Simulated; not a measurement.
# N2Mn6, a composed functional: a self-consistent calculation at fixed positions

Program: an electronic-structure code (development build), plane waves with its own PAW datasets. The cell is a known structure type with other elements put in, at an estimated volume. It was generated, and needn't be a real material.

## Input

Lengths are in Å, energies in eV and positions fractional. Keys for the starting density, mixing and convergence are left out.

```yaml
crystal:
  lattice:
    - [3.839456, 0.0, 3.839456]
    - [0.0, 3.839456, 0.0]
    - [3.839456, 0.0, -3.839456]
  atoms:
    - { symbol: "N", position: [0.0, 0.0, 0.0] }
    - { symbol: "N", position: [0.5, 0.0, 0.5] }
    - { symbol: Mn, position: [0.25, 0.0, 0.25], spin: 4.5 }
    - { symbol: Mn, position: [0.75, 0.0, 0.75], spin: 4.5 }
    - { symbol: Mn, position: [0.0, 0.5, 0.0], spin: 4.5 }
    - { symbol: Mn, position: [0.5, 0.5, 0.5], spin: 4.5 }
    - { symbol: Mn, position: [0.25, 0.0, 0.75], spin: 4.5 }
    - { symbol: Mn, position: [0.75, 0.0, 0.25], spin: 4.5 }
kpoints:
  mp_grid: { grid: [4, 5, 4], shift: [0.5, 0.0, 0.5] }
magnetization:
  spin_polarized: true
scf:
  occupations: { method: methfessel_paxton, width: 0.1439 }
hamiltonian:
  pseudopotentials: { kind: paw }
  xc: { exchange: { b88: 0.15, pbe: 0.85 }, correlation: vwn5 }
basis:
  ecutwfc: 420
```

## Result

- Free energy: -24339.6612 eV per cell, -3042.4577 eV per atom (its zero depends on the PAW datasets)
- Energy extrapolated to zero smearing: -24339.6612 eV per cell
- Valence electrons: 100
- k-points at the start of the run: 40 (the crystal's symmetry wasn't imposed)
- Spin: collinear
- Total spin moment of the cell: about -1.0 μB

Electrons near each atom are the smooth valence density's integral over a sphere (radii in Å: N 1.02, Mn 1.40). The spheres may overlap, only waves up to 11 Å⁻¹ are summed, and the values aren't ionic charges. The spin moments are the program's own, from other spheres that don't overlap.

| Atom | Electrons | Spin moment, μB |
|---|---|---|
| N 1 | 5.32 | 0.00 |
| N 2 | 5.32 | 0.00 |
| Mn 3 | 14.91 | 1.88 |
| Mn 4 | 14.88 | -2.49 |
| Mn 5 | 14.88 | -2.47 |
| Mn 6 | 14.88 | -2.47 |
| Mn 7 | 14.88 | 2.35 |
| Mn 8 | 14.88 | 2.35 |

Long-wave Fourier components of the smooth valence density, as its integral over the cell times exp(-iG·r), in electrons:

| h k l | d, Å | Re | Im |
|---|---|---|---|
| 0 1 0 | 3.840 | 31.4 | 0.00 |
| 1 0 1 | 3.840 | 31.3 | 0.00 |
| 1 0 -1 | 3.840 | 31.4 | 0.00 |
| 0 1 1 | 3.135 | 0.00 | -0.04 |
| 0 1 -1 | 3.135 | 0.00 | 0.04 |
| 1 1 0 | 3.135 | 0.00 | -0.04 |
| 1 -1 0 | 3.135 | 0.00 | -0.04 |
| 0 0 2 | 2.715 | -13.2 | 0.00 |
| 1 1 1 | 2.715 | -13.2 | 0.00 |
| 1 1 -1 | 2.715 | -13.2 | 0.00 |
| 1 -1 1 | 2.715 | -13.2 | 0.00 |
| 1 -1 -1 | 2.715 | -13.2 | 0.00 |
| 2 0 0 | 2.715 | -13.2 | 0.00 |
| 1 0 -2 | 2.428 | 0.00 | -0.08 |

A later search on this cell and these settings reached a state 2.9 meV per atom lower, so the state above isn't the ground state.
